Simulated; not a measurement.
# VHGeCa, PBE: a self-consistent calculation at fixed positions

Program: an electronic-structure code (development build), plane waves with its own PAW datasets. The cell is a known structure type with other elements put in, at an estimated volume. It was generated, and needn't be a real material.

## Input

Lengths are in Å, energies in eV and positions fractional. Keys for the starting density, mixing and convergence are left out.

```yaml
crystal:
  lattice:
    - [2.031188, 3.518115, 0.0]
    - [-2.031188, 3.518115, 0.0]
    - [0.0, 0.0, 4.697143]
  atoms:
    - { symbol: V, position: [0.6667, 0.6666, 0.5652] }
    - { symbol: H, position: [0.6667, 0.6666, 0.9293] }
    - { symbol: Ge, position: [0.3333, 0.3334, 0.4243] }
    - { symbol: Ca, position: [0.0, 0.0, 0.0] }
kpoints:
  mp_grid: { grid: [5, 5, 4], shift: [0.0, 0.0, 0.5] }
magnetization:
  spin_polarized: false
scf:
  occupations: { method: fermi_dirac }
  lower_state_search: "off"
hamiltonian:
  pseudopotentials: { kind: paw }
  xc: pbe
basis:
  ecutwfc: 420
```

## Result

- Free energy: -9040.3822 eV per cell, -2260.0956 eV per atom (its zero depends on the PAW datasets)
- Energy extrapolated to zero smearing: -9040.2945 eV per cell
- Valence electrons: 38
- k-points at the start of the run: 30
- Spin: not polarised

Electrons near each atom are the smooth valence density's integral over a sphere (radii in Å: V 1.40, H 0.66, Ge 1.40, Ca 1.40). The spheres may overlap, only waves up to 11 Å⁻¹ are summed, and the values aren't ionic charges.

| Atom | Electrons |
|---|---|
| V 1 | 12.26 |
| H 2 | 0.70 |
| Ge 3 | 13.21 |
| Ca 4 | 8.51 |

Long-wave Fourier components of the smooth valence density, as its integral over the cell times exp(-iG·r), in electrons:

| h k l | d, Å | Re | Im |
|---|---|---|---|
| 0 0 1 | 4.697 | -12.0 | -0.82 |
| 0 1 0 | 3.518 | -3.95 | -0.46 |
| 1 0 0 | 3.518 | -3.94 | -0.46 |
| 1 1 0 | 3.518 | -3.94 | 0.46 |
| 0 1 1 | 2.816 | 6.08 | 1.84 |
| 0 1 -1 | 2.816 | 19.5 | 1.07 |
| 1 0 1 | 2.816 | 6.07 | 1.84 |
| 1 0 -1 | 2.816 | 19.5 | 1.07 |
| 1 1 1 | 2.816 | 19.5 | -1.07 |
| 1 1 -1 | 2.816 | 6.07 | -1.84 |
| 0 0 2 | 2.349 | 14.2 | 2.33 |
| 1 -1 0 | 2.031 | 17.3 | 0.00 |
| 1 2 0 | 2.031 | 17.3 | 0.00 |
| 2 1 0 | 2.031 | 17.3 | 0.00 |

This state isn't known to be the ground state.
